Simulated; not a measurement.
# SiBaF6, a composed functional: a self-consistent calculation at fixed positions

Program: an electronic-structure code (development build), plane waves with its own PAW datasets. The cell is a known structure type with other elements put in, at an estimated volume. It was generated, and needn't be a real material.

## Input

Lengths are in Å, energies in eV and positions fractional. Keys for the starting density, mixing and convergence are left out.

```yaml
crystal:
  lattice:
    - [4.76335, 0.0, 0.0]
    - [-0.664581, 4.716762, 0.0]
    - [-0.664581, -0.764779, 4.654345]
  atoms:
    - { symbol: Si, position: [0.0, 0.0, 0.0] }
    - { symbol: Ba, position: [0.5, 0.5, 0.5] }
    - { symbol: F, position: [0.741, 0.741, 0.086] }
    - { symbol: F, position: [0.086, 0.741, 0.741] }
    - { symbol: F, position: [0.741, 0.086, 0.741] }
    - { symbol: F, position: [0.259, 0.259, 0.914] }
    - { symbol: F, position: [0.259, 0.914, 0.259] }
    - { symbol: F, position: [0.914, 0.259, 0.259] }
kpoints:
  mp_grid: { grid: [4, 4, 4], shift: [0.0, 0.0, 0.0] }
magnetization:
  spin_polarized: false
scf:
  occupations: { method: fermi_dirac }
  lower_state_search: "off"
hamiltonian:
  pseudopotentials: { kind: paw }
  xc: { exchange: { rpw86: 0.89, rpbe: 0.11 }, correlation: lda }
basis:
  ecutwfc: 420
```

## Result

- Free energy: -11681.3885 eV per cell, -1460.1736 eV per atom (its zero depends on the PAW datasets)
- Energy extrapolated to zero smearing: -11681.3885 eV per cell
- Valence electrons: 56
- k-points at the start of the run: 13
- Spin: not polarised

Electrons near each atom are the smooth valence density's integral over a sphere (radii in Å: Si 1.40, Ba 1.40, F 0.96). The spheres may overlap, only waves up to 11 Å⁻¹ are summed, and the values aren't ionic charges.

| Atom | Electrons |
|---|---|
| Si 1 | 6.50 |
| Ba 2 | 7.32 |
| F 3 | 6.80 |
| F 4 | 6.80 |
| F 5 | 6.80 |
| F 6 | 6.80 |
| F 7 | 6.80 |
| F 8 | 6.80 |

Long-wave Fourier components of the smooth valence density, as its integral over the cell times exp(-iG·r), in electrons:

| h k l | d, Å | Re | Im |
|---|---|---|---|
| 0 0 1 | 4.654 | 5.48 | 0.00 |
| 0 1 0 | 4.654 | 5.48 | 0.00 |
| 1 0 0 | 4.654 | 5.48 | 0.00 |
| 1 -1 0 | 3.595 | 4.30 | 0.00 |
| 0 1 -1 | 3.595 | 4.30 | 0.00 |
| 1 0 -1 | 3.595 | 4.30 | 0.00 |
| 0 1 1 | 3.053 | 3.68 | 0.00 |
| 1 0 1 | 3.053 | 3.68 | 0.00 |
| 1 1 0 | 3.053 | 3.68 | 0.00 |
| 1 1 -1 | 2.845 | 7.36 | 0.00 |
| 1 -1 1 | 2.845 | 7.36 | 0.00 |
| 1 -1 -1 | 2.845 | 7.36 | 0.00 |
| 1 1 1 | 2.335 | -27.1 | 0.00 |
| 0 0 2 | 2.327 | -12.0 | 0.00 |

This state isn't known to be the ground state.
